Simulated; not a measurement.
# AlNi, r2SCAN: a self-consistent calculation at fixed positions

Program: an electronic-structure code (development build), plane waves with its own PAW datasets. The cell is strained, with displaced atoms. It was generated, and needn't be a real material.

## Input

Lengths are in Å, energies in eV and positions fractional. Keys for the starting density, mixing and convergence are left out.

```yaml
crystal:
  lattice:
    - [2.925919, 0.062938, -0.039031]
    - [0.062938, 2.82035, -0.015193]
    - [-0.039031, -0.015193, 2.902291]
  atoms:
    - { symbol: Al, position: [0.049342, 0.00729, 0.018088] }
    - { symbol: Ni, position: [0.550405, 0.519623, 0.525331] }
kpoints:
  mp_grid: { grid: [6, 6, 6], shift: [0.0, 0.0, 0.0] }
magnetization:
  spin_polarized: false
scf:
  occupations: { method: tetrahedron }
  lower_state_search: "off"
hamiltonian:
  pseudopotentials: { kind: paw }
  xc: r2scan
basis:
  ecutwfc: 500
```

## Result

- Free energy: -6387.0115 eV per cell, -3193.5057 eV per atom (its zero depends on the PAW datasets)
- Valence electrons: 21
- k-points at the start of the run: 112
- Spin: not polarised

Electrons near each atom are the smooth valence density's integral over a sphere (radii in Å: Al 1.40, Ni 1.38). The spheres may overlap, only waves up to 11 Å⁻¹ are summed, and the values aren't ionic charges.

| Atom | Electrons |
|---|---|
| Al 1 | 2.56 |
| Ni 2 | 17.96 |

Long-wave Fourier components of the smooth valence density, as its integral over the cell times exp(-iG·r), in electrons:

| h k l | d, Å | Re | Im |
|---|---|---|---|
| 1 0 0 | 2.923 | -12.4 | 4.06 |
| 0 0 1 | 2.901 | -12.8 | 2.09 |
| 0 1 0 | 2.818 | -12.8 | 1.62 |
| 1 0 -1 | 2.087 | 10.6 | -1.68 |
| 1 1 0 | 2.075 | 9.64 | -4.55 |
| 1 0 1 | 2.033 | 9.29 | -4.79 |
| 0 1 -1 | 2.031 | 10.4 | 0.37 |
| 0 1 1 | 2.012 | 9.95 | -2.91 |
| 1 -1 0 | 1.986 | 10.0 | -1.96 |
| 1 1 -1 | 1.709 | -8.86 | 2.55 |
| 1 1 1 | 1.667 | -7.44 | 5.06 |
| 1 -1 -1 | 1.647 | -8.87 | 0.32 |
| 1 -1 1 | 1.630 | -8.24 | 3.04 |
| 2 0 0 | 1.462 | 6.02 | -4.43 |

This state isn't known to be the ground state.
